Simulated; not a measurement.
# Cu2Hg4Ti2, r2SCAN: a self-consistent calculation at fixed positions

Program: an electronic-structure code (development build), plane waves with its own PAW datasets. The cell is strained, with displaced atoms. It was generated, and needn't be a real material.

## Input

Lengths are in Å, energies in eV and positions fractional. Keys for the starting density, mixing and convergence are left out.

```yaml
crystal:
  lattice:
    - [-6.159364, 3.11426, 3.097228]
    - [3.060261, -0.023633, 3.082019]
    - [3.049453, 3.066627, -0.012825]
  atoms:
    - { symbol: Cu, position: [0.252875, 0.766236, 0.723379] }
    - { symbol: Cu, position: [0.768128, 0.253918, 0.213076] }
    - { symbol: Hg, position: [0.372492, 0.111733, 0.113331] }
    - { symbol: Hg, position: [0.875985, 0.610666, 0.666043] }
    - { symbol: Hg, position: [0.989497, 0.006164, 0.973211] }
    - { symbol: Hg, position: [0.510431, 0.473775, 0.502139] }
    - { symbol: Ti, position: [0.111108, 0.357702, 0.369772] }
    - { symbol: Ti, position: [0.627814, 0.881414, 0.888373] }
kpoints:
  mp_grid: { grid: [3, 5, 5], shift: [0.5, 0.5, 0.5] }
magnetization:
  spin_polarized: false
scf:
  occupations: { method: gaussian, width: 0.0698 }
  lower_state_search: "off"
hamiltonian:
  pseudopotentials: { kind: paw }
  xc: r2scan
basis:
  ecutwfc: 500
```

## Result

- Free energy: -73578.3834 eV per cell, -9197.2979 eV per atom (its zero depends on the PAW datasets)
- Energy extrapolated to zero smearing: -73578.3785 eV per cell
- Valence electrons: 142
- k-points at the start of the run: 38
- Spin: not polarised

Electrons near each atom are the smooth valence density's integral over a sphere (radii in Å: Cu 1.40, Hg 1.40, Ti 1.40). The spheres may overlap, only waves up to 11 Å⁻¹ are summed, and the values aren't ionic charges.

| Atom | Electrons |
|---|---|
| Cu 1 | 18.84 |
| Cu 2 | 19.06 |
| Hg 3 | 18.98 |
| Hg 4 | 19.18 |
| Hg 5 | 19.22 |
| Hg 6 | 19.13 |
| Ti 7 | 11.08 |
| Ti 8 | 11.10 |

Long-wave Fourier components of the smooth valence density, as its integral over the cell times exp(-iG·r), in electrons:

| h k l | d, Å | Re | Im |
|---|---|---|---|
| 1 0 0 | 7.143 | 2.77 | 2.82 |
| 0 1 0 | 3.726 | 2.30 | -3.97 |
| 0 0 1 | 3.712 | 5.18 | 5.16 |
| 1 -1 -1 | 3.686 | -7.42 | 0.79 |
| 2 0 0 | 3.571 | -1.89 | 16.1 |
| 1 -1 0 | 3.570 | -5.64 | -13.4 |
| 1 0 -1 | 3.553 | -0.21 | -5.35 |
| 0 1 1 | 3.533 | -3.22 | -11.8 |
| 1 1 0 | 3.089 | 14.6 | -5.58 |
| 1 0 1 | 3.084 | 14.6 | 7.98 |
| 2 -1 -1 | 3.067 | 13.0 | -12.6 |
| 2 -1 0 | 2.838 | -4.24 | 5.66 |
| 2 0 -1 | 2.828 | -1.75 | 5.23 |
| 1 1 1 | 2.819 | -4.36 | 0.20 |

This state isn't known to be the ground state.
